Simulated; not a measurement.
# Re2Mg2Cl2, PBE with spin-orbit coupling: a self-consistent calculation at fixed positions

Program: an electronic-structure code (development build), plane waves with its own PAW datasets. The cell is a known structure type with other elements put in, at an estimated volume. It was generated, and needn't be a real material.

## Input

Lengths are in Å, energies in eV and positions fractional. Keys for the starting density, mixing and convergence are left out.

```yaml
crystal:
  lattice:
    - [3.64726064, 0.0, 0.0]
    - [0.0, 3.64726064, 0.0]
    - [0.0, 0.0, 6.90042534]
  atoms:
    - { symbol: Re, position: [0.25, 0.25, 0.1714], spin: 2, spin_axis: [-0.12708, 0.91136, -0.39149] }
    - { symbol: Re, position: [0.75, 0.75, 0.8286], spin: 2, spin_axis: [-0.12708, 0.91136, -0.39149] }
    - { symbol: Mg, position: [0.25, 0.75, 0.0] }
    - { symbol: Mg, position: [0.75, 0.25, 0.0] }
    - { symbol: Cl, position: [0.25, 0.25, 0.6459] }
    - { symbol: Cl, position: [0.75, 0.75, 0.3541] }
kpoints:
  mp_grid: { grid: [5, 5, 3], shift: [0.0, 0.0, 0.5] }
magnetization:
  noncollinear: true
  spin_orbit: true
scf:
  occupations: { method: fermi_dirac }
hamiltonian:
  pseudopotentials: { kind: paw_fr }
  xc: pbe
basis:
  ecutwfc: 420
```

## Result

- Free energy: -27778.3817 eV per cell, -4629.7303 eV per atom (its zero depends on the PAW datasets)
- Energy extrapolated to zero smearing: -27778.2878 eV per cell
- Valence electrons: 64
- k-points at the start of the run: 38
- Spin: spinor wavefunctions
- Total spin moment of the cell: about (0.0, 2.6, 0.0) μB

Electrons near each atom are the smooth valence density's integral over a sphere (radii in Å: Re 1.40, Mg 1.40, Cl 1.28). The spheres may overlap, only waves up to 11 Å⁻¹ are summed, and the values aren't ionic charges. The spin moments are the program's own, under a smooth weight round each atom that overlaps its neighbours', so an atom can show some of a neighbour's spin and they needn't add up to the total.

| Atom | Electrons | Spin moment (x, y, z), μB |
|---|---|---|
| Re 1 | 14.02 | -0.01, 0.89, 0.00 |
| Re 2 | 14.02 | -0.01, 0.89, 0.00 |
| Mg 3 | 11.36 | 0.00, 0.20, 0.00 |
| Mg 4 | 11.36 | 0.00, 0.20, 0.00 |
| Cl 5 | 6.18 | 0.00, 0.06, 0.00 |
| Cl 6 | 6.18 | 0.00, 0.06, 0.00 |

Long-wave Fourier components of the smooth valence density, as its integral over the cell times exp(-iG·r), in electrons:

| h k l | d, Å | Re | Im |
|---|---|---|---|
| 0 0 1 | 6.900 | 23.6 | 0.00 |
| 0 0 2 | 3.450 | 3.17 | 0.00 |
| 0 1 1 | 3.224 | -9.55 | 0.00 |
| 0 1 -1 | 3.224 | 9.55 | 0.00 |
| 1 0 1 | 3.224 | -9.55 | 0.00 |
| 1 0 -1 | 3.224 | 9.55 | 0.00 |
| 1 1 0 | 2.579 | -6.05 | 0.00 |
| 1 -1 0 | 2.579 | 6.05 | 0.00 |
| 0 1 2 | 2.506 | -16.3 | 0.00 |
| 0 1 -2 | 2.506 | 16.3 | 0.00 |
| 1 0 2 | 2.506 | -16.3 | 0.00 |
| 1 0 -2 | 2.506 | 16.3 | 0.00 |
| 1 1 1 | 2.416 | 9.55 | 0.00 |
| 1 1 -1 | 2.416 | 9.55 | 0.00 |

This state isn't known to be the ground state.
